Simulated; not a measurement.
# Tb2Ni2In4, r2SCAN +U: a self-consistent calculation at fixed positions

Program: an electronic-structure code (development build), plane waves with its own PAW datasets. The cell is a known structure type with other elements put in, at an estimated volume. It was generated, and needn't be a real material.

## Input

Lengths are in Å, energies in eV and positions fractional. Keys for the starting density, mixing and convergence are left out.

```yaml
crystal:
  lattice:
    - [4.27633992, 0.0, 0.0]
    - [2.13816996, -5.18421027, 0.0]
    - [0.0, 0.0, -7.47434166]
  atoms:
    - { symbol: Tb, position: [0.0571, 0.8858, 0.75], spin: 6.0 }
    - { symbol: Tb, position: [0.9429, 0.1142, 0.25], spin: 6.0 }
    - { symbol: Ni, position: [0.77957, 0.44086, 0.75], spin: 2.0 }
    - { symbol: Ni, position: [0.22043, 0.55914, 0.25], spin: 2.0 }
    - { symbol: In, position: [0.3454, 0.3092, 0.94632] }
    - { symbol: In, position: [0.6546, 0.6908, 0.44632] }
    - { symbol: In, position: [0.6546, 0.6908, 0.05368] }
    - { symbol: In, position: [0.3454, 0.3092, 0.55368] }
kpoints:
  mp_grid: { grid: [5, 4, 3], shift: [0.0, 0.0, 0.0] }
magnetization:
  spin_polarized: true
scf:
  occupations: { method: fermi_dirac }
hamiltonian:
  pseudopotentials: { kind: paw }
  xc: r2scan
  hubbard:
    projectors: all-electron-ortho-atomic
    sites:
      - { species: Ni, l: d, u_eff: 2.83 }
      - { species: Tb, l: f, u_eff: 3.32 }
basis:
  ecutwfc: 500
```

## Result

- Free energy: -54052.8549 eV per cell, -6756.6069 eV per atom (its zero depends on the PAW datasets)
- Energy extrapolated to zero smearing: -54052.7973 eV per cell
- Valence electrons: 126
- k-points at the start of the run: 22
- Spin: collinear
- Total spin moment of the cell: about 12.9 μB

Electrons near each atom are the smooth valence density's integral over a sphere (radii in Å: Tb 1.40, Ni 1.38, In 1.40). The spheres may overlap, only waves up to 11 Å⁻¹ are summed, and the values aren't ionic charges. The spin moments are the program's own, from other spheres that don't overlap.

| Atom | Electrons | Spin moment, μB |
|---|---|---|
| Tb 1 | 16.64 | 6.17 |
| Tb 2 | 16.64 | 6.17 |
| Ni 3 | 17.80 | -0.08 |
| Ni 4 | 17.80 | -0.08 |
| In 5 | 11.64 | -0.01 |
| In 6 | 11.64 | -0.01 |
| In 7 | 11.64 | -0.01 |
| In 8 | 11.64 | -0.01 |

Long-wave Fourier components of the smooth valence density, as its integral over the cell times exp(-iG·r), in electrons:

| h k l | d, Å | Re | Im |
|---|---|---|---|
| 0 1 0 | 5.184 | -22.5 | 0.00 |
| 0 1 1 | 4.260 | 4.53 | 0.00 |
| 0 1 -1 | 4.260 | -4.53 | 0.00 |
| 1 0 0 | 3.953 | 10.3 | 0.00 |
| 1 1 0 | 3.953 | 10.3 | 0.00 |
| 0 0 2 | 3.737 | -28.6 | 0.00 |
| 1 0 1 | 3.495 | -10.6 | 0.00 |
| 1 0 -1 | 3.495 | 10.6 | 0.00 |
| 1 1 1 | 3.495 | 10.6 | 0.00 |
| 1 1 -1 | 3.495 | -10.6 | 0.00 |
| 0 1 2 | 3.032 | -0.26 | 0.00 |
| 0 1 -2 | 3.032 | -0.26 | 0.00 |
| 1 0 2 | 2.716 | -36.7 | 0.00 |
| 1 0 -2 | 2.716 | -36.7 | 0.00 |

This state isn't known to be the ground state. An open f shell has many self-consistent states, and a run often ends in a higher one.
